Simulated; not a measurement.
# KBr3Ir, r2SCAN: a self-consistent calculation at fixed positions

Program: an electronic-structure code (development build), plane waves with its own PAW datasets. The system is an isolated atom, molecule or cluster in a periodic box.

## Input

Lengths are in Å, energies in eV and positions fractional. Keys for the starting density, mixing and convergence are left out.

```yaml
crystal:
  lattice:
    - [15.159566, 0.0, 0.0]
    - [0.0, 14.278438, 0.0]
    - [0.0, 0.0, 14.991165]
  atoms:
    - { symbol: K, position: [0.618538565, 0.405001572, 0.458280033] }
    - { symbol: Br, position: [0.539781084, 0.594614246, 0.614253492] }
    - { symbol: Ir, position: [0.390803708, 0.594998428, 0.540886581], spin: 1 }
    - { symbol: Br, position: [0.381461435, 0.41192129, 0.532161258] }
    - { symbol: Br, position: [0.462248758, 0.586621178, 0.385746508] }
kpoints:
  mp_grid: { grid: [1, 1, 1], shift: [0.0, 0.0, 0.0] }
magnetization:
  spin_polarized: true
scf:
  occupations: { method: gaussian, width: 0.0261 }
hamiltonian:
  pseudopotentials: { kind: paw }
  xc: r2scan
basis:
  ecutwfc: 500
```

## Result

- Free energy: -21869.0462 eV per cell, -4373.8092 eV per atom (its zero depends on the PAW datasets)
- Energy extrapolated to zero smearing: -21869.0462 eV per cell
- Valence electrons: 47
- k-points at the start of the run: 1
- Spin: collinear
- Total spin moment of the cell: about 3.0 μB

Electrons near each atom are the smooth valence density's integral over a sphere (radii in Å: K 1.40, Br 1.40, Ir 1.40). The spheres may overlap, only waves up to 11 Å⁻¹ are summed, and the values aren't ionic charges. The spin moments are the program's own, from other spheres that don't overlap.

| Atom | Electrons | Spin moment, μB |
|---|---|---|
| K 1 | 7.76 | 0.00 |
| Br 2 | 6.08 | 0.13 |
| Ir 3 | 15.46 | 1.85 |
| Br 4 | 6.04 | 0.15 |
| Br 5 | 6.06 | 0.14 |

Long-wave Fourier components of the smooth valence density, as its integral over the cell times exp(-iG·r), in electrons:

| h k l | d, Å | Re | Im |
|---|---|---|---|
| 1 0 0 | 15.160 | -37.6 | -9.63 |
| 0 0 1 | 14.991 | -41.1 | 3.47 |
| 0 1 0 | 14.278 | -38.0 | 8.52 |
| 1 0 1 | 10.659 | 35.1 | 6.46 |
| 1 0 -1 | 10.659 | 29.7 | 11.7 |
| 1 1 0 | 10.394 | 36.4 | -0.30 |
| 1 -1 0 | 10.394 | 24.3 | 16.0 |
| 0 1 1 | 10.339 | 30.4 | -9.06 |
| 0 1 -1 | 10.339 | 36.1 | -3.70 |
| 1 1 1 | 8.542 | -32.0 | -0.18 |
| 1 1 -1 | 8.542 | -32.0 | -2.31 |
| 1 -1 1 | 8.542 | -24.8 | -10.6 |
| 1 -1 -1 | 8.542 | -16.1 | -16.4 |
| 2 0 0 | 7.580 | 15.5 | 13.6 |

This state isn't known to be the ground state.
